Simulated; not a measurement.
# Ga2Ca2N2, Hartree-Fock: a self-consistent calculation at fixed positions

Program: an electronic-structure code (development build), plane waves with its own PAW datasets. The cell is strained, with displaced atoms. It was generated, and needn't be a real material.

## Input

Lengths are in Å, energies in eV and positions fractional. Keys for the starting density, mixing and convergence are left out.

```yaml
crystal:
  lattice:
    - [3.625018, -0.017371, 0.023838]
    - [-0.017371, 3.534487, -0.034006]
    - [0.050468, -0.071994, 7.655267]
  atoms:
    - { symbol: Ga, position: [0.988612, 0.491885, 0.089024] }
    - { symbol: Ga, position: [0.503233, 0.988534, 0.922828] }
    - { symbol: Ca, position: [0.974541, 0.503339, 0.655903] }
    - { symbol: Ca, position: [0.504505, 0.012661, 0.338228] }
    - { symbol: "N", position: [0.011821, 0.503592, 0.334135] }
    - { symbol: "N", position: [0.496804, 0.001148, 0.669447] }
kpoints:
  mp_grid: { grid: [3, 4, 2], shift: [0, 0, 0] }
magnetization:
  spin_polarized: false
scf:
  occupations: { method: fermi_dirac }
hamiltonian:
  pseudopotentials: { kind: paw }
  xc: hf
basis:
  ecutwfc: 420
```

## Result

The hybrid ran on the mesh above. Its free energy and density were then corrected to a 5×5×3 mesh, by adding the change that a PBE run showed between the two meshes.

- Free energy: -11844.5877 eV per cell, -1974.0980 eV per atom (its zero depends on the PAW datasets)
- Valence electrons: 56
- k-points at the start of the run: 14
- Spin: not polarised

Electrons near each atom are the smooth valence density's integral over a sphere (radii in Å: Ga 1.40, Ca 1.40, N 1.02). The spheres may overlap, only waves up to 11 Å⁻¹ are summed, and the values aren't ionic charges.

| Atom | Electrons |
|---|---|
| Ga 1 | 12.21 |
| Ga 2 | 12.11 |
| Ca 3 | 8.49 |
| Ca 4 | 8.50 |
| N 5 | 4.93 |
| N 6 | 4.88 |

Long-wave Fourier components of the smooth valence density, as its integral over the cell times exp(-iG·r), in electrons:

| h k l | d, Å | Re | Im |
|---|---|---|---|
| 0 0 1 | 7.654 | 6.42 | -0.88 |
| 0 0 2 | 3.827 | 0.35 | -0.90 |
| 1 0 0 | 3.625 | -0.10 | 1.73 |
| 0 1 0 | 3.534 | 0.00 | -0.10 |
| 1 0 1 | 3.292 | -1.16 | -5.75 |
| 1 0 -1 | 3.260 | -0.02 | 6.34 |
| 0 1 -1 | 3.232 | 1.60 | -5.62 |
| 0 1 1 | 3.186 | -0.33 | 6.26 |
| 1 0 2 | 2.649 | 0.56 | -17.9 |
| 0 1 -2 | 2.621 | 1.14 | -17.7 |
| 1 0 -2 | 2.615 | -1.74 | 18.1 |
| 0 1 2 | 2.572 | 0.14 | 18.1 |
| 0 0 3 | 2.551 | 16.2 | 0.27 |
| 1 -1 0 | 2.542 | -32.1 | -0.44 |

This state isn't known to be the ground state.
